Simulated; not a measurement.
# Li4Cl2Si2O8, r2SCAN: a self-consistent calculation at fixed positions

Program: an electronic-structure code (development build), plane waves with its own PAW datasets. The cell is a known structure type with other elements put in, at an estimated volume. It was generated, and needn't be a real material.

## Input

Lengths are in Å, energies in eV and positions fractional. Keys for the starting density, mixing and convergence are left out.

```yaml
crystal:
  lattice:
    - [6.680155, 0.0, 0.0]
    - [0.0, 5.694537, 0.0]
    - [0.0, 0.0, 5.290934]
  atoms:
    - { symbol: Li, position: [0.24615, 0.33081, 0.00692] }
    - { symbol: Li, position: [0.25385, 0.66919, 0.50692] }
    - { symbol: Li, position: [0.75385, 0.33081, 0.00692] }
    - { symbol: Li, position: [0.74615, 0.66919, 0.50692] }
    - { symbol: Cl, position: [0.5, 0.82806, 0.99801] }
    - { symbol: Cl, position: [0.0, 0.17194, 0.49801] }
    - { symbol: Si, position: [0.0, 0.83175, 0.00943] }
    - { symbol: Si, position: [0.5, 0.16825, 0.50943] }
    - { symbol: O, position: [0.21837, 0.68523, 0.89528] }
    - { symbol: O, position: [0.28163, 0.31477, 0.39528] }
    - { symbol: O, position: [0.78163, 0.68523, 0.89528] }
    - { symbol: O, position: [0.71837, 0.31477, 0.39528] }
    - { symbol: O, position: [0.0, 0.12537, 0.92156] }
    - { symbol: O, position: [0.5, 0.87463, 0.42156] }
    - { symbol: O, position: [0.5, 0.17326, 0.84733] }
    - { symbol: O, position: [0.0, 0.82674, 0.34733] }
kpoints:
  mp_grid: { grid: [3, 3, 4], shift: [0.0, 0.5, 0.5] }
magnetization:
  spin_polarized: false
scf:
  occupations: { method: fermi_dirac }
  lower_state_search: "off"
hamiltonian:
  pseudopotentials: { kind: paw }
  xc: r2scan
basis:
  ecutwfc: 500
```

## Result

- Free energy: -8815.0283 eV per cell, -550.9393 eV per atom (its zero depends on the PAW datasets)
- Energy extrapolated to zero smearing: -8814.8381 eV per cell
- Valence electrons: 82
- k-points at the start of the run: 8
- Spin: not polarised

Electrons near each atom are the smooth valence density's integral over a sphere (radii in Å: Li 1.40, Cl 1.28, Si 1.40, O 0.95). The spheres may overlap, only waves up to 11 Å⁻¹ are summed, and the values aren't ionic charges.

| Atom | Electrons |
|---|---|
| Li 1 | 3.01 |
| Li 2 | 3.01 |
| Li 3 | 3.01 |
| Li 4 | 3.01 |
| Cl 5 | 6.00 |
| Cl 6 | 6.00 |
| Si 7 | 5.11 |
| Si 8 | 5.11 |
| O 9 | 5.64 |
| O 10 | 5.64 |
| O 11 | 5.64 |
| O 12 | 5.64 |
| O 13 | 5.70 |
| O 14 | 5.70 |
| O 15 | 5.66 |
| O 16 | 5.66 |

Long-wave Fourier components of the smooth valence density, as its integral over the cell times exp(-iG·r), in electrons:

| h k l | d, Å | Re | Im |
|---|---|---|---|
| 0 1 0 | 5.694 | 7.34 | 0.00 |
| 1 1 0 | 4.334 | 0.00 | 0.17 |
| 1 -1 0 | 4.334 | 0.00 | -0.17 |
| 1 0 1 | 4.148 | 0.86 | -1.46 |
| 1 0 -1 | 4.148 | 0.86 | 1.46 |
| 0 1 1 | 3.876 | -0.84 | 6.27 |
| 0 1 -1 | 3.876 | 0.84 | 6.27 |
| 1 1 1 | 3.353 | -0.19 | -1.44 |
| 1 1 -1 | 3.353 | -0.19 | 1.44 |
| 1 -1 1 | 3.353 | -0.19 | -1.44 |
| 1 -1 -1 | 3.353 | -0.19 | 1.44 |
| 2 0 0 | 3.340 | 3.82 | 0.00 |
| 2 1 0 | 2.881 | 23.9 | 0.00 |
| 2 -1 0 | 2.881 | 23.9 | 0.00 |

This state isn't known to be the ground state.
